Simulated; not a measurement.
# Sn2P2La, a composed functional: a self-consistent calculation at fixed positions

Program: an electronic-structure code (development build), plane waves with its own PAW datasets. The cell is a known structure type with other elements put in, then strained and with its atoms displaced. It was generated, and needn't be a real material.

## Input

Lengths are in Å, energies in eV and positions fractional. Keys for the starting density, mixing and convergence are left out.

```yaml
crystal:
  lattice:
    - [1.973428, 3.447687, -0.08887]
    - [-2.211446, 3.585106, 0.000879]
    - [-0.110861, -2.451925, 9.003674]
  atoms:
    - { symbol: Sn, position: [0.97397, 0.004442, 0.993615] }
    - { symbol: Sn, position: [0.599205, 0.589237, 0.759436] }
    - { symbol: P, position: [0.4085, 0.363357, 0.163425] }
    - { symbol: P, position: [0.223835, 0.21248, 0.586504] }
    - { symbol: La, position: [0.841351, 0.779665, 0.389494] }
kpoints:
  mp_grid: { grid: [5, 5, 2], shift: [0.5, 0.5, 0.5] }
magnetization:
  spin_polarized: false
scf:
  occupations: { method: fermi_dirac }
  lower_state_search: "off"
hamiltonian:
  pseudopotentials: { kind: paw }
  xc: { exchange: pbe, correlation: pbe }
basis:
  ecutwfc: 420
```

## Result

- Free energy: -19812.1897 eV per cell, -3962.4379 eV per atom (its zero depends on the PAW datasets)
- Energy extrapolated to zero smearing: -19812.1187 eV per cell
- Valence electrons: 49
- k-points at the start of the run: 25
- Spin: not polarised

Electrons near each atom are the smooth valence density's integral over a sphere (radii in Å: Sn 1.40, P 1.39, La 1.40). The spheres may overlap, only waves up to 11 Å⁻¹ are summed, and the values aren't ionic charges.

| Atom | Electrons |
|---|---|
| Sn 1 | 12.13 |
| Sn 2 | 12.13 |
| P 3 | 4.38 |
| P 4 | 4.47 |
| La 5 | 8.21 |

Long-wave Fourier components of the smooth valence density, as its integral over the cell times exp(-iG·r), in electrons:

| h k l | d, Å | Re | Im |
|---|---|---|---|
| 0 0 1 | 8.966 | 4.83 | 5.80 |
| 0 0 2 | 4.483 | 1.27 | 2.95 |
| 0 1 0 | 3.677 | 1.35 | 5.53 |
| 0 1 -1 | 3.545 | 8.75 | 3.63 |
| 1 1 -1 | 3.492 | 1.00 | -4.60 |
| 1 0 0 | 3.436 | 2.69 | 7.30 |
| 1 0 -1 | 3.417 | 7.66 | 6.69 |
| 1 1 0 | 3.374 | 6.94 | -2.38 |
| 0 1 1 | 3.276 | 4.38 | -8.50 |
| 1 1 -2 | 3.146 | 4.62 | 8.76 |
| 1 0 1 | 3.034 | 2.33 | -6.16 |
| 0 1 -2 | 3.013 | 23.0 | -5.24 |
| 1 0 -2 | 2.995 | 22.1 | -6.24 |
| 0 0 3 | 2.989 | 6.76 | -8.71 |

This state isn't known to be the ground state.
